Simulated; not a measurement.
# Al9N7, PBE: a self-consistent calculation at fixed positions

Program: an electronic-structure code (development build), plane waves with its own PAW datasets. The cell is a crystal's, with a point defect. It was generated, and needn't be a real material.

## Input

Lengths are in Å, energies in eV and positions fractional. Keys for the starting density, mixing and convergence are left out.

```yaml
crystal:
  lattice:
    - [-2.0e-05, 3.917101, 3.930372]
    - [3.952836, 0.002014, 3.928337]
    - [3.958617, 3.920848, -0.003767]
  atoms:
    - { symbol: Al, position: [0.999259, 0.023495, 0.965904] }
    - { symbol: Al, position: [0.006123, 0.992399, 0.494241] }
    - { symbol: Al, position: [0.995004, 0.497275, 0.990716] }
    - { symbol: Al, position: [0.008749, 0.485845, 0.51413] }
    - { symbol: Al, position: [0.491375, 0.019241, 0.991284] }
    - { symbol: Al, position: [0.494124, 0.995598, 0.516582] }
    - { symbol: Al, position: [0.504408, 0.493629, 0.0082] }
    - { symbol: Al, position: [0.491023, 0.494612, 0.50446] }
    - { symbol: "N", position: [0.239066, 0.258275, 0.260371] }
    - { symbol: "N", position: [0.238858, 0.260014, 0.757792] }
    - { symbol: "N", position: [0.258663, 0.731678, 0.265995] }
    - { symbol: Al, position: [0.257529, 0.754277, 0.746775] }
    - { symbol: "N", position: [0.750747, 0.250786, 0.251199] }
    - { symbol: "N", position: [0.754188, 0.251588, 0.736226] }
    - { symbol: "N", position: [0.753986, 0.756302, 0.239076] }
    - { symbol: "N", position: [0.740645, 0.771514, 0.7697] }
kpoints:
  mp_grid: { grid: [4, 4, 4], shift: [0.0, 0.0, 0.5] }
magnetization:
  spin_polarized: false
scf:
  occupations: { method: fermi_dirac }
  lower_state_search: "off"
hamiltonian:
  pseudopotentials: { kind: paw }
  xc: pbe
basis:
  ecutwfc: 420
```

## Result

- Free energy: -7520.6532 eV per cell, -470.0408 eV per atom (its zero depends on the PAW datasets)
- Energy extrapolated to zero smearing: -7520.6127 eV per cell
- Valence electrons: 62
- k-points at the start of the run: 32
- Spin: not polarised

Electrons near each atom are the smooth valence density's integral over a sphere (radii in Å: Al 1.40, N 1.02). The spheres may overlap, only waves up to 11 Å⁻¹ are summed, and the values aren't ionic charges.

| Atom | Electrons |
|---|---|
| Al 1 | 4.07 |
| Al 2 | 4.13 |
| Al 3 | 4.24 |
| Al 4 | 3.97 |
| Al 5 | 3.98 |
| Al 6 | 3.89 |
| Al 7 | 3.94 |
| Al 8 | 4.24 |
| N 9 | 5.29 |
| N 10 | 5.46 |
| N 11 | 5.29 |
| Al 12 | 4.51 |
| N 13 | 5.33 |
| N 14 | 5.35 |
| N 15 | 5.17 |
| N 16 | 5.33 |

Long-wave Fourier components of the smooth valence density, as its integral over the cell times exp(-iG·r), in electrons:

| h k l | d, Å | Re | Im |
|---|---|---|---|
| 0 0 1 | 4.549 | -0.15 | -1.85 |
| 1 0 0 | 4.543 | 0.28 | 2.24 |
| 1 1 1 | 4.543 | -1.23 | -2.73 |
| 0 1 0 | 4.540 | -0.28 | -2.99 |
| 0 1 1 | 3.956 | 2.68 | 1.61 |
| 1 1 0 | 3.931 | -2.53 | 0.28 |
| 1 0 1 | 3.918 | -2.50 | 1.30 |
| 1 0 -1 | 2.791 | 2.52 | 0.81 |
| 1 2 1 | 2.786 | 2.63 | -0.38 |
| 1 1 2 | 2.786 | 2.51 | -1.23 |
| 1 -1 0 | 2.782 | 2.67 | 2.21 |
| 0 1 -1 | 2.776 | -2.60 | -0.26 |
| 2 1 1 | 2.775 | -2.76 | -0.33 |
| 0 1 2 | 2.384 | -0.52 | 2.80 |

This state isn't known to be the ground state.
